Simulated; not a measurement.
# Ge6Nd3, r2SCAN: a self-consistent calculation at fixed positions

Program: an electronic-structure code (development build), plane waves with its own PAW datasets. The cell is a known structure type with other elements put in, then strained and with its atoms displaced. It was generated, and needn't be a real material.

## Input

Lengths are in Å, energies in eV and positions fractional. Keys for the starting density, mixing and convergence are left out.

```yaml
crystal:
  lattice:
    - [2.728155, 4.725051, -0.004282]
    - [-2.729961, 4.726093, 0.000679]
    - [-0.006762, -0.002835, 7.431071]
  atoms:
    - { symbol: Ge, position: [0.17155, 0.155705, 0.503115] }
    - { symbol: Ge, position: [0.82702, 0.323309, 0.824019] }
    - { symbol: Ge, position: [0.696542, 0.145098, 0.155493] }
    - { symbol: Ge, position: [0.799416, 0.848769, 0.49796] }
    - { symbol: Ge, position: [0.150048, 0.666895, 0.828116] }
    - { symbol: Ge, position: [0.33441, 0.838321, 0.169934] }
    - { symbol: Nd, position: [0.496554, 0.515831, 0.492274] }
    - { symbol: Nd, position: [0.499861, 0.989782, 0.827653] }
    - { symbol: Nd, position: [0.992698, 0.510897, 0.167728] }
kpoints:
  mp_grid: { grid: [4, 4, 3], shift: [0.0, 0.0, 0.0] }
magnetization:
  spin_polarized: false
scf:
  occupations: { method: fermi_dirac }
  lower_state_search: standard
hamiltonian:
  pseudopotentials: { kind: paw }
  xc: r2scan
basis:
  ecutwfc: 500
```

## Result

- Free energy: -47847.6055 eV per cell, -5316.4006 eV per atom (its zero depends on the PAW datasets)
- Energy extrapolated to zero smearing: -47847.1397 eV per cell
- Valence electrons: 126
- k-points at the start of the run: 26
- Spin: not polarised

Electrons near each atom are the smooth valence density's integral over a sphere (radii in Å: Ge 1.40, Nd 1.40). The spheres may overlap, only waves up to 11 Å⁻¹ are summed, and the values aren't ionic charges.

| Atom | Electrons |
|---|---|
| Ge 1 | 12.90 |
| Ge 2 | 12.89 |
| Ge 3 | 12.87 |
| Ge 4 | 12.92 |
| Ge 5 | 12.86 |
| Ge 6 | 12.91 |
| Nd 7 | 11.63 |
| Nd 8 | 11.65 |
| Nd 9 | 11.61 |

Long-wave Fourier components of the smooth valence density, as the integral over the cell of the density times exp(-iG·r), in electrons:

| h k l | d, Å | Re | Im |
|---|---|---|---|
| 0 0 1 | 7.431 | -0.94 | 0.61 |
| 0 1 0 | 4.727 | 5.95 | 2.53 |
| 1 0 0 | 4.726 | 1.82 | 2.97 |
| 1 1 0 | 4.726 | 1.20 | -1.52 |
| 1 0 -1 | 3.991 | 0.86 | -2.45 |
| 0 1 1 | 3.991 | -0.57 | -4.72 |
| 1 1 -1 | 3.989 | 6.51 | 2.99 |
| 0 1 -1 | 3.986 | -4.19 | 3.88 |
| 1 1 1 | 3.986 | 4.78 | 2.38 |
| 1 0 1 | 3.984 | 1.08 | 4.49 |
| 0 0 2 | 3.716 | -1.33 | -1.16 |
| 1 0 -2 | 2.924 | -1.23 | -3.35 |
| 0 1 2 | 2.923 | 3.98 | -8.18 |
| 1 1 -2 | 2.922 | -6.35 | 0.21 |

This state isn't known to be the ground state. Spin polarisation was switched off, and a magnetic state may lie much lower.
